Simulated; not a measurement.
# Be8B2, r2SCAN: a self-consistent calculation at fixed positions

Program: an electronic-structure code (development build), plane waves with its own PAW datasets. The cell is a crystal's, with a point defect. It was generated, and needn't be a real material.

## Input

Lengths are in Å, energies in eV and positions fractional. Keys for the starting density, mixing and convergence are left out.

```yaml
crystal:
  lattice:
    - [3.339411, 0.014713, -0.061489]
    - [0.014713, 3.410768, -0.013706]
    - [-0.128671, -0.02868, 6.873273]
  atoms:
    - { symbol: Be, position: [0.951963, 0.03165, 0.022525] }
    - { symbol: Be, position: [0.491199, 0.518516, 0.005704] }
    - { symbol: B, position: [0.977611, 0.527481, 0.467505] }
    - { symbol: Be, position: [0.486296, 0.995045, 0.499449] }
    - { symbol: Be, position: [0.057269, 0.482308, 0.189177] }
    - { symbol: B, position: [0.421332, 0.994676, 0.835253] }
    - { symbol: Be, position: [0.967358, 0.993597, 0.310981] }
    - { symbol: Be, position: [0.473572, 0.522303, 0.267277] }
    - { symbol: Be, position: [0.540056, 0.443049, 0.678425] }
    - { symbol: Be, position: [0.960137, 0.924882, 0.711318] }
kpoints:
  mp_grid: { grid: [5, 5, 3], shift: [0.5, 0.0, 0.5] }
magnetization:
  spin_polarized: false
scf:
  occupations: { method: fermi_dirac, width: 0.0832 }
  lower_state_search: "off"
hamiltonian:
  pseudopotentials: { kind: paw }
  xc: r2scan
basis:
  ecutwfc: 500
```

## Result

- Free energy: -1054.4438 eV per cell, -105.4444 eV per atom (its zero depends on the PAW datasets)
- Energy extrapolated to zero smearing: -1054.4268 eV per cell
- Valence electrons: 22
- k-points at the start of the run: 38
- Spin: not polarised

Electrons near each atom are the smooth valence density's integral over a sphere (radii in Å: Be 1.31, B 1.15). The spheres may overlap, only waves up to 11 Å⁻¹ are summed, and the values aren't ionic charges.

| Atom | Electrons |
|---|---|
| Be 1 | 2.37 |
| Be 2 | 2.50 |
| B 3 | 2.90 |
| Be 4 | 2.34 |
| Be 5 | 3.35 |
| B 6 | 3.11 |
| Be 7 | 2.78 |
| Be 8 | 2.84 |
| Be 9 | 2.42 |
| Be 10 | 2.57 |

Long-wave Fourier components of the smooth valence density, as its integral over the cell times exp(-iG·r), in electrons:

| h k l | d, Å | Re | Im |
|---|---|---|---|
| 0 0 1 | 6.870 | -0.75 | -0.23 |
| 0 0 2 | 3.435 | -0.29 | 0.88 |
| 0 1 0 | 3.411 | -0.06 | 0.43 |
| 1 0 0 | 3.338 | 0.13 | -0.41 |
| 0 1 -1 | 3.064 | 1.19 | -2.69 |
| 1 0 -1 | 3.047 | -1.43 | 1.42 |
| 0 1 1 | 3.045 | 1.09 | 1.97 |
| 1 0 1 | 2.959 | -1.13 | -2.61 |
| 1 0 -2 | 2.439 | 0.34 | 0.86 |
| 0 1 -2 | 2.430 | -0.58 | -0.97 |
| 0 1 2 | 2.411 | -1.00 | 1.06 |
| 1 1 0 | 2.396 | -0.63 | -0.03 |
| 1 -1 0 | 2.375 | -0.64 | -0.42 |
| 1 0 2 | 2.350 | 0.93 | 0.15 |

This state isn't known to be the ground state.
